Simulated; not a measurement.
# F6NiPt, PBE with spin-orbit coupling: a self-consistent calculation at fixed positions

Program: an electronic-structure code (development build), plane waves with its own PAW datasets. The cell is a crystal's, with a point defect. It was generated, and needn't be a real material.

## Input

Lengths are in Å, energies in eV and positions fractional. Keys for the starting density, mixing and convergence are left out.

```yaml
crystal:
  lattice:
    - [4.980405, -0.111963, 0.027701]
    - [-2.587165, 4.465423, -0.062117]
    - [-2.496902, 1.474244, 4.657176]
  atoms:
    - { symbol: F, position: [0.507935, 0.505725, 0.49461] }
    - { symbol: Ni, position: [0.206911, 0.092199, 0.723275], spin: 2, spin_axis: [0.99973, -0.02247, 0.00556] }
    - { symbol: F, position: [0.874005, 0.365977, 0.765502] }
    - { symbol: F, position: [0.646123, 0.74614, 0.756341] }
    - { symbol: F, position: [0.737811, 0.880815, 0.271576] }
    - { symbol: F, position: [0.123061, 0.639663, 0.217713] }
    - { symbol: F, position: [0.412312, 0.21087, 0.308156] }
    - { symbol: Pt, position: [0.025642, 0.030209, 0.043777] }
kpoints:
  mp_grid: { grid: [5, 4, 4], shift: [0.0, 0.5, 0.0] }
magnetization:
  noncollinear: true
  spin_orbit: true
scf:
  occupations: { method: fermi_dirac, width: 0.0454 }
hamiltonian:
  pseudopotentials: { kind: paw_fr }
  xc: pbe
basis:
  ecutwfc: 420
```

## Result

- Free energy: -23234.3718 eV per cell, -2904.2965 eV per atom (its zero depends on the PAW datasets)
- Energy extrapolated to zero smearing: -23234.3551 eV per cell
- Valence electrons: 78
- k-points at the start of the run: 80
- Spin: spinor wavefunctions
- Total spin moment of the cell: about (1.3, 1.3, -0.5) μB

Electrons near each atom are the smooth valence density's integral over a sphere (radii in Å: F 0.96, Ni 1.38, Pt 1.40). The spheres may overlap, only waves up to 11 Å⁻¹ are summed, and the values aren't ionic charges. The spin moments are the program's own, under a smooth weight round each atom that overlaps its neighbours', so an atom can show some of a neighbour's spin and they needn't add up to the total.

| Atom | Electrons | Spin moment (x, y, z), μB |
|---|---|---|
| F 1 | 6.54 | 0.24, 0.26, -0.11 |
| Ni 2 | 17.19 | 0.69, 0.59, -0.28 |
| F 3 | 6.65 | 0.04, 0.06, -0.02 |
| F 4 | 6.58 | 0.06, 0.05, -0.02 |
| F 5 | 6.65 | 0.04, 0.03, -0.01 |
| F 6 | 6.62 | 0.04, 0.05, -0.02 |
| F 7 | 6.68 | 0.10, 0.12, -0.03 |
| Pt 8 | 17.44 | 0.14, 0.16, -0.04 |

Long-wave Fourier components of the smooth valence density, as its integral over the cell times exp(-iG·r), in electrons:

| h k l | d, Å | Re | Im |
|---|---|---|---|
| 0 0 1 | 4.686 | 3.77 | 5.63 |
| 0 1 0 | 4.230 | 17.4 | -6.08 |
| 1 -1 -1 | 4.191 | -2.53 | -3.34 |
| 1 0 0 | 4.069 | 10.3 | -8.45 |
| 1 -1 0 | 3.774 | 27.9 | -7.22 |
| 0 1 1 | 3.697 | 22.2 | 4.01 |
| 1 0 -1 | 3.642 | 16.5 | -2.17 |
| 0 1 -1 | 2.777 | 2.70 | -1.90 |
| 1 -1 -2 | 2.724 | 6.40 | 9.60 |
| 1 0 1 | 2.707 | 19.4 | 2.71 |
| 1 -2 -1 | 2.580 | -5.10 | -1.43 |
| 2 -1 -1 | 2.488 | -6.53 | 3.70 |
| 1 1 0 | 2.482 | -0.80 | -11.5 |
| 1 -1 1 | 2.394 | 3.76 | 8.74 |

This state isn't known to be the ground state.
